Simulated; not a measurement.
# As6Al4K6, r2SCAN: a self-consistent calculation at fixed positions

Program: an electronic-structure code (development build), plane waves with its own PAW datasets. The cell is a slab in vacuum. It was generated, and needn't be a real material.

## Input

Lengths are in Å, energies in eV and positions fractional. Keys for the starting density, mixing and convergence are left out.

```yaml
crystal:
  lattice:
    - [6.051964, 0.0, 0.0]
    - [-0.081386, -10.738443, 0.0]
    - [0.0, 0.0, 23.41591337]
  atoms:
    - { symbol: As, position: [0.284958, 0.45713, 0.42826717] }
    - { symbol: As, position: [0.72277, 0.216416, 0.6142158] }
    - { symbol: As, position: [0.257398, 0.960677, 0.59214178] }
    - { symbol: As, position: [0.808006, 0.703187, 0.44334685] }
    - { symbol: As, position: [0.243692, 0.502737, 0.62222988] }
    - { symbol: As, position: [0.743389, 0.184418, 0.41653376] }
    - { symbol: Al, position: [0.000552, 0.617537, 0.38603359] }
    - { symbol: Al, position: [0.496339, 0.310889, 0.37043698] }
    - { symbol: Al, position: [0.99027, 0.332877, 0.363001] }
    - { symbol: Al, position: [0.522201, 0.620361, 0.37984388] }
    - { symbol: K, position: [0.249474, 0.26168, 0.55083854] }
    - { symbol: K, position: [0.730441, 0.428779, 0.51064309] }
    - { symbol: K, position: [0.261506, 0.68376, 0.51996328] }
    - { symbol: K, position: [0.705896, 0.97138, 0.54099873] }
    - { symbol: K, position: [0.25004, 0.033062, 0.40851228] }
    - { symbol: K, position: [0.750282, 0.66047, 0.636999] }
kpoints:
  mp_grid: { grid: [3, 2, 1], shift: [0.5, 0.5, 0.0] }
magnetization:
  spin_polarized: false
scf:
  occupations: { method: fermi_dirac }
  lower_state_search: "off"
hamiltonian:
  pseudopotentials: { kind: paw }
  xc: r2scan
efield:
  axis: 3
  dipole_correction: true
  amplitude: -0.258
basis:
  ecutwfc: 500
```

## Result

- Free energy: -40599.3179 eV per cell, -2537.4574 eV per atom (its zero depends on the PAW datasets)
- Energy extrapolated to zero smearing: -40599.0792 eV per cell
- Valence electrons: 156
- k-points at the start of the run: 3
- Spin: not polarised

Electrons near each atom are the smooth valence density's integral over a sphere (radii in Å: As 1.40, Al 1.40, K 1.40). The spheres may overlap, only waves up to 11 Å⁻¹ are summed, and the values aren't ionic charges.

| Atom | Electrons |
|---|---|
| As 1 | 14.21 |
| As 2 | 13.60 |
| As 3 | 13.70 |
| As 4 | 14.38 |
| As 5 | 13.74 |
| As 6 | 14.12 |
| Al 7 | 2.34 |
| Al 8 | 2.01 |
| Al 9 | 1.78 |
| Al 10 | 1.86 |
| K 11 | 7.86 |
| K 12 | 7.84 |
| K 13 | 7.87 |
| K 14 | 7.87 |
| K 15 | 7.79 |
| K 16 | 7.79 |

Long-wave Fourier components of the smooth valence density, as its integral over the cell times exp(-iG·r), in electrons:

| h k l | d, Å | Re | Im |
|---|---|---|---|
| 0 0 1 | 23.416 | -131 | 9.79 |
| 0 0 2 | 11.708 | 68.7 | -11.6 |
| 0 1 0 | 10.738 | -15.5 | -12.5 |
| 0 1 1 | 9.761 | 9.71 | 11.1 |
| 0 1 -1 | 9.761 | 13.5 | 7.66 |
| 0 1 2 | 7.914 | -2.07 | -7.05 |
| 0 1 -2 | 7.914 | -4.96 | 4.35 |
| 0 0 3 | 7.805 | -1.34 | 2.60 |
| 0 1 3 | 6.314 | -0.07 | 4.12 |
| 0 1 -3 | 6.314 | -3.01 | -20.5 |
| 1 0 0 | 6.052 | -4.49 | -0.97 |
| 1 0 1 | 5.859 | 9.17 | -1.55 |
| 1 0 -1 | 5.859 | -1.52 | 2.97 |
| 0 0 4 | 5.854 | -42.9 | 12.3 |

This state isn't known to be the ground state.
